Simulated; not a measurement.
# Cr2Sb2, r2SCAN with spin-orbit coupling: a self-consistent calculation at fixed positions

Program: an electronic-structure code (development build), plane waves with its own PAW datasets. The cell matches entry 9008889 of the Crystallography Open Database, at 0.979 times its volume per atom.

## Input

Lengths are in Å, energies in eV and positions fractional. Keys for the starting density, mixing and convergence are left out.

```yaml
crystal:
  lattice:
    - [2.039357, 3.532268, 0.0]
    - [-2.039357, 3.532268, 0.0]
    - [0.0, 0.0, 5.401219]
  atoms:
    - { symbol: Cr, position: [0.0, 0.0, 0.0] }
    - { symbol: Cr, position: [0.0, 0.0, 0.5] }
    - { symbol: Sb, position: [0.33333, 0.33334, 0.25] }
    - { symbol: Sb, position: [0.66666, 0.66667, 0.75] }
kpoints:
  mp_grid: { grid: [5, 5, 4], shift: [0.0, 0.0, 0.5] }
magnetization:
  noncollinear: true
  spin_orbit: true
scf:
  occupations: { method: fermi_dirac }
hamiltonian:
  pseudopotentials: { kind: paw_fr }
  xc: r2scan
basis:
  ecutwfc: 500
```

## Result

- Free energy: -19738.0228 eV per cell, -4934.5057 eV per atom (its zero depends on the PAW datasets)
- Energy extrapolated to zero smearing: -19737.9028 eV per cell
- Valence electrons: 58
- k-points at the start of the run: 10
- Spin: spinor wavefunctions, with every site's spin moment under 0.01 μB

Electrons near each atom are the smooth valence density's integral over a sphere (radii in Å: Cr 1.40, Sb 1.40). The spheres may overlap, only waves up to 11 Å⁻¹ are summed, and the values aren't ionic charges.

| Atom | Electrons |
|---|---|
| Cr 1 | 13.42 |
| Cr 2 | 13.42 |
| Sb 3 | 13.27 |
| Sb 4 | 13.27 |

Long-wave Fourier components of the smooth valence density, as its integral over the cell times exp(-iG·r), in electrons:

| h k l | d, Å | Re | Im |
|---|---|---|---|
| 0 1 0 | 3.532 | 10.7 | 0.00 |
| 1 0 0 | 3.532 | 10.7 | 0.00 |
| 1 1 0 | 3.532 | 10.7 | 0.00 |
| 0 1 1 | 2.956 | -15.1 | 0.00 |
| 0 1 -1 | 2.956 | 15.1 | 0.00 |
| 1 0 1 | 2.956 | -15.1 | 0.00 |
| 1 0 -1 | 2.956 | 15.1 | 0.00 |
| 1 1 1 | 2.956 | 15.1 | 0.00 |
| 1 1 -1 | 2.956 | -15.1 | 0.00 |
| 0 0 2 | 2.701 | 1.03 | 0.00 |
| 0 1 2 | 2.145 | 20.4 | 0.00 |
| 0 1 -2 | 2.145 | 20.4 | 0.00 |
| 1 0 2 | 2.145 | 20.4 | 0.00 |
| 1 0 -2 | 2.145 | 20.4 | 0.00 |

A later search on this cell and these settings reached a lower state, so the state above isn't the ground state.
